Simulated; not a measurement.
# Cs2Hg2Cl6, r2SCAN: a self-consistent calculation at fixed positions

Program: an electronic-structure code (development build), plane waves with its own PAW datasets. The cell is disordered. It was generated, and needn't be a real material.

## Input

Lengths are in Å, energies in eV and positions fractional. Keys for the starting density, mixing and convergence are left out.

```yaml
crystal:
  lattice:
    - [5.652324, -1.705228, 0.302509]
    - [0.040776, 7.451484, 0.408484]
    - [-0.023761, -1.221715, 8.684552]
  atoms:
    - { symbol: Cs, position: [0.399672, 0.210303, 0.344124] }
    - { symbol: Cs, position: [0.641906, 0.816064, 0.745677] }
    - { symbol: Hg, position: [0.080499, 0.549177, 0.201326] }
    - { symbol: Hg, position: [0.280606, 0.222016, 0.85674] }
    - { symbol: Cl, position: [0.037507, 0.564287, 0.874317] }
    - { symbol: Cl, position: [0.099122, 0.582467, 0.547728] }
    - { symbol: Cl, position: [0.055448, 0.886033, 0.051759] }
    - { symbol: Cl, position: [0.743191, 0.317579, 0.686863] }
    - { symbol: Cl, position: [0.847746, 0.826291, 0.338148] }
    - { symbol: Cl, position: [0.81852, 0.238897, 0.003842] }
kpoints:
  mp_grid: { grid: [3, 3, 2], shift: [0.0, 0.5, 0.0] }
magnetization:
  spin_polarized: false
scf:
  occupations: { method: gaussian, width: 0.1485 }
  lower_state_search: "off"
hamiltonian:
  pseudopotentials: { kind: paw }
  xc: r2scan
basis:
  ecutwfc: 500
```

## Result

- Free energy: -45535.3540 eV per cell, -4553.5354 eV per atom (its zero depends on the PAW datasets)
- Energy extrapolated to zero smearing: -45535.3107 eV per cell
- Valence electrons: 100
- k-points at the start of the run: 10
- Spin: not polarised

Electrons near each atom are the smooth valence density's integral over a sphere (radii in Å: Cs 1.40, Hg 1.40, Cl 1.28). The spheres may overlap, only waves up to 11 Å⁻¹ are summed, and the values aren't ionic charges.

| Atom | Electrons |
|---|---|
| Cs 1 | 6.66 |
| Cs 2 | 6.67 |
| Hg 3 | 18.34 |
| Hg 4 | 18.35 |
| Cl 5 | 6.08 |
| Cl 6 | 6.08 |
| Cl 7 | 6.08 |
| Cl 8 | 6.08 |
| Cl 9 | 6.12 |
| Cl 10 | 6.13 |

Long-wave Fourier components of the smooth valence density, as its integral over the cell times exp(-iG·r), in electrons:

| h k l | d, Å | Re | Im |
|---|---|---|---|
| 0 0 1 | 8.719 | 17.8 | 2.85 |
| 0 1 0 | 7.150 | -15.1 | -9.35 |
| 0 1 -1 | 5.708 | -14.1 | -17.8 |
| 1 0 0 | 5.662 | 24.2 | -14.8 |
| 0 1 1 | 5.365 | 16.6 | -1.86 |
| 1 -1 0 | 5.186 | -8.63 | -8.73 |
| 1 0 1 | 4.902 | 8.12 | -25.4 |
| 1 -1 1 | 4.683 | 0.82 | 11.1 |
| 1 0 -1 | 4.609 | 11.4 | 5.60 |
| 0 0 2 | 4.359 | -15.8 | 10.6 |
| 1 -1 -1 | 4.260 | 1.87 | -14.3 |
| 1 1 0 | 3.943 | -27.8 | 22.6 |
| 0 1 -2 | 3.831 | -6.31 | -12.6 |
| 0 1 2 | 3.622 | 23.3 | 8.47 |

This state isn't known to be the ground state.
